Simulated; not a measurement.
# Lu4Ag2Sb2, PBE: a self-consistent calculation at fixed positions

Program: an electronic-structure code (development build), plane waves with its own PAW datasets. The cell is a known structure type with other elements put in, then strained and with its atoms displaced. It was generated, and needn't be a real material.

## Input

Lengths are in Å, energies in eV and positions fractional. Keys for the starting density, mixing and convergence are left out.

```yaml
crystal:
  lattice:
    - [4.781419, 3.985843, 0.059383]
    - [4.768341, -3.970467, -0.048469]
    - [-0.006781, -0.078783, -5.835668]
  atoms:
    - { symbol: Lu, position: [0.682775, 0.96958, 0.752379] }
    - { symbol: Lu, position: [0.316532, 0.038223, 0.246737] }
    - { symbol: Lu, position: [0.971842, 0.676762, 0.260254] }
    - { symbol: Lu, position: [0.043363, 0.340595, 0.741277] }
    - { symbol: Ag, position: [0.510905, 0.495863, 0.01489] }
    - { symbol: Ag, position: [0.511236, 0.50433, 0.497439] }
    - { symbol: Sb, position: [0.216539, 0.788558, 0.739827] }
    - { symbol: Sb, position: [0.78774, 0.219669, 0.252598] }
kpoints:
  mp_grid: { grid: [3, 3, 3], shift: [0.0, 0.0, 0.0] }
magnetization:
  spin_polarized: false
scf:
  occupations: { method: fermi_dirac }
  lower_state_search: "off"
hamiltonian:
  pseudopotentials: { kind: paw }
  xc: pbe
basis:
  ecutwfc: 420
```

## Result

- Free energy: -87081.6215 eV per cell, -10885.2027 eV per atom (its zero depends on the PAW datasets)
- Energy extrapolated to zero smearing: -87081.4742 eV per cell
- Valence electrons: 168
- k-points at the start of the run: 14
- Spin: not polarised

Electrons near each atom are the smooth valence density's integral over a sphere (radii in Å: Lu 1.40, Ag 1.40, Sb 1.40). The spheres may overlap, only waves up to 11 Å⁻¹ are summed, and the values aren't ionic charges.

| Atom | Electrons |
|---|---|
| Lu 1 | 22.69 |
| Lu 2 | 22.71 |
| Lu 3 | 22.73 |
| Lu 4 | 22.72 |
| Ag 5 | 18.10 |
| Ag 6 | 18.08 |
| Sb 7 | 13.15 |
| Sb 8 | 13.20 |

Long-wave Fourier components of the smooth valence density, as its integral over the cell times exp(-iG·r), in electrons:

| h k l | d, Å | Re | Im |
|---|---|---|---|
| 1 0 0 | 6.121 | -3.05 | 0.17 |
| 0 1 0 | 6.102 | -6.95 | 0.01 |
| 0 0 1 | 5.834 | -2.96 | -1.87 |
| 1 1 0 | 4.775 | 2.53 | 0.27 |
| 1 0 -1 | 4.271 | 3.07 | -0.42 |
| 0 1 1 | 4.258 | 6.16 | -1.08 |
| 1 0 1 | 4.177 | -8.62 | 1.32 |
| 0 1 -1 | 4.177 | -2.70 | -2.12 |
| 1 -1 0 | 3.977 | -8.92 | -2.60 |
| 1 1 -1 | 3.699 | 3.21 | 4.24 |
| 1 1 1 | 3.691 | -2.63 | -3.32 |
| 1 -1 -1 | 3.328 | 62.9 | 2.15 |
| 1 -1 1 | 3.245 | -59.9 | -2.93 |
| 2 0 0 | 3.061 | 17.1 | -6.21 |

This state isn't known to be the ground state.
